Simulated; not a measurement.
# PdPtF6, r2SCAN +U: a self-consistent calculation at fixed positions

Program: an electronic-structure code (development build), plane waves with its own PAW datasets. The cell is strained, with displaced atoms. It was generated, and needn't be a real material.

## Input

Lengths are in Å, energies in eV and positions fractional. Keys for the starting density, mixing and convergence are left out.

```yaml
crystal:
  lattice:
    - [5.087742, -0.009377, 0.011483]
    - [-2.551991, 4.398518, -0.009745]
    - [0.01629, -2.933595, 4.851873]
  atoms:
    - { symbol: Pd, position: [0.992548, 0.996239, 0.968645], spin: 1.0 }
    - { symbol: Pt, position: [0.506128, 0.962187, 0.516671] }
    - { symbol: F, position: [0.271222, 0.203437, 0.788436] }
    - { symbol: F, position: [0.589606, 0.887578, 0.757991] }
    - { symbol: F, position: [0.868171, 0.459435, 0.775712] }
    - { symbol: F, position: [0.726159, 0.842318, 0.25358] }
    - { symbol: F, position: [0.412594, 0.170864, 0.209862] }
    - { symbol: F, position: [0.097734, 0.57307, 0.29594] }
kpoints:
  mp_grid: { grid: [4, 5, 4], shift: [0.5, 0.0, 0.0] }
magnetization:
  spin_polarized: true
scf:
  occupations: { method: fermi_dirac, width: 0.1064 }
  lower_state_search: "off"
hamiltonian:
  pseudopotentials: { kind: paw }
  xc: r2scan
  hubbard:
    projectors: all-electron-ortho-atomic
    sites: [{ species: Pd, l: d, u_eff: 2.92 }]
basis:
  ecutwfc: 500
```

## Result

- Free energy: -24371.2846 eV per cell, -3046.4106 eV per atom (its zero depends on the PAW datasets)
- Energy extrapolated to zero smearing: -24371.2839 eV per cell
- Valence electrons: 78
- k-points at the start of the run: 40
- Spin: collinear
- Total spin moment of the cell: about 2.0 μB

Electrons near each atom are the smooth valence density's integral over a sphere (radii in Å: Pd 1.40, Pt 1.40, F 0.96). The spheres may overlap, only waves up to 11 Å⁻¹ are summed, and the values aren't ionic charges. The spin moments are the program's own, from other spheres that don't overlap.

| Atom | Electrons | Spin moment, μB |
|---|---|---|
| Pd 1 | 17.13 | 1.24 |
| Pt 2 | 17.79 | 0.05 |
| F 3 | 6.72 | 0.10 |
| F 4 | 6.97 | 0.04 |
| F 5 | 6.73 | 0.05 |
| F 6 | 6.71 | 0.01 |
| F 7 | 6.66 | 0.09 |
| F 8 | 6.74 | 0.05 |

Eigenvalues of the Hubbard occupation matrices (spin up; spin down):

- Pd 1 4d: 0.94 0.97 0.99 0.99 0.99; 0.18 0.26 0.98 0.98 0.99

Long-wave Fourier components of the smooth valence density, as the integral over the cell of the density times exp(-iG·r), in electrons:

| h k l | d, Å | Re | Im |
|---|---|---|---|
| 0 0 1 | 4.849 | 2.84 | 4.45 |
| 1 -1 0 | 4.215 | -1.40 | 2.67 |
| 1 0 0 | 4.212 | -2.39 | 2.14 |
| 0 1 -1 | 4.208 | -2.66 | -10.1 |
| 1 -1 1 | 3.779 | 25.5 | -5.02 |
| 0 1 0 | 3.758 | 26.4 | 2.14 |
| 1 0 -1 | 3.757 | 25.2 | -1.07 |
| 1 0 1 | 2.806 | 16.3 | 0.24 |
| 0 1 -2 | 2.804 | 18.8 | 4.62 |
| 1 -1 -1 | 2.799 | 23.1 | -5.46 |
| 2 -1 0 | 2.544 | 3.67 | -5.24 |
| 1 -2 1 | 2.543 | 6.83 | -6.62 |
| 1 1 -1 | 2.534 | 2.05 | 0.86 |
| 1 -1 2 | 2.434 | 0.98 | 6.06 |

This state isn't known to be the ground state.
